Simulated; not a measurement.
# Cd2F8Na2, a composed functional: a self-consistent calculation at fixed positions

Program: an electronic-structure code (development build), plane waves with its own PAW datasets. The cell is a known structure type with other elements put in, at an estimated volume. It was generated, and needn't be a real material.

## Input

Lengths are in Å, energies in eV and positions fractional. Keys for the starting density, mixing and convergence are left out.

```yaml
crystal:
  lattice:
    - [0.0, 5.396118, 0.0]
    - [5.396118, 0.0, 0.0]
    - [2.698059, 2.698059, -5.581632]
  atoms:
    - { symbol: Cd, position: [0.0, 0.0, 0.0] }
    - { symbol: Cd, position: [0.75, 0.25, 0.5] }
    - { symbol: F, position: [0.252, 0.357, 0.816] }
    - { symbol: F, position: [0.107, 0.182, 0.316] }
    - { symbol: F, position: [0.932, 0.827, 0.816] }
    - { symbol: F, position: [0.577, 0.502, 0.316] }
    - { symbol: F, position: [0.498, 0.893, 0.684] }
    - { symbol: F, position: [0.643, 0.068, 0.184] }
    - { symbol: F, position: [0.818, 0.423, 0.684] }
    - { symbol: F, position: [0.173, 0.748, 0.184] }
    - { symbol: Na, position: [0.5, 0.5, 0.0] }
    - { symbol: Na, position: [0.25, 0.75, 0.5] }
kpoints:
  mp_grid: { grid: [4, 4, 3], shift: [0.5, 0.5, 0.5] }
magnetization:
  spin_polarized: false
scf:
  occupations: { method: fermi_dirac }
  lower_state_search: "off"
hamiltonian:
  pseudopotentials: { kind: paw }
  xc: { exchange: pbe, correlation: pbe }
basis:
  ecutwfc: 420
```

## Result

- Free energy: -25947.7264 eV per cell, -2162.3105 eV per atom (its zero depends on the PAW datasets)
- Energy extrapolated to zero smearing: -25947.5080 eV per cell
- Valence electrons: 114
- k-points at the start of the run: 24
- Spin: not polarised

Electrons near each atom are the smooth valence density's integral over a sphere (radii in Å: Cd 1.40, F 0.96, Na 1.40). The spheres may overlap, only waves up to 11 Å⁻¹ are summed, and the values aren't ionic charges.

| Atom | Electrons |
|---|---|
| Cd 1 | 19.24 |
| Cd 2 | 19.24 |
| F 3 | 6.67 |
| F 4 | 6.67 |
| F 5 | 6.67 |
| F 6 | 6.67 |
| F 7 | 6.67 |
| F 8 | 6.67 |
| F 9 | 6.67 |
| F 10 | 6.67 |
| Na 11 | 8.34 |
| Na 12 | 8.34 |

Long-wave Fourier components of the smooth valence density, as its integral over the cell times exp(-iG·r), in electrons:

| h k l | d, Å | Re | Im |
|---|---|---|---|
| 0 1 0 | 4.858 | 9.23 | -9.23 |
| 0 1 1 | 4.858 | 9.23 | 9.23 |
| 1 0 0 | 4.858 | 9.23 | 9.23 |
| 1 0 1 | 4.858 | 9.23 | -9.23 |
| 1 1 0 | 3.150 | 40.3 | 0.00 |
| 1 1 2 | 3.150 | 40.3 | 0.00 |
| 1 -1 1 | 3.150 | 40.3 | 0.00 |
| 1 -1 -1 | 3.150 | 40.3 | 0.00 |
| 0 1 -1 | 3.063 | 12.9 | 12.9 |
| 1 0 -1 | 3.063 | 12.9 | -12.9 |
| 0 1 2 | 3.063 | 12.9 | -12.9 |
| 1 0 2 | 3.063 | 12.9 | 12.9 |
| 0 0 2 | 2.791 | 10.0 | 0.00 |
| 0 2 1 | 2.698 | 8.69 | 0.00 |

This state isn't known to be the ground state.
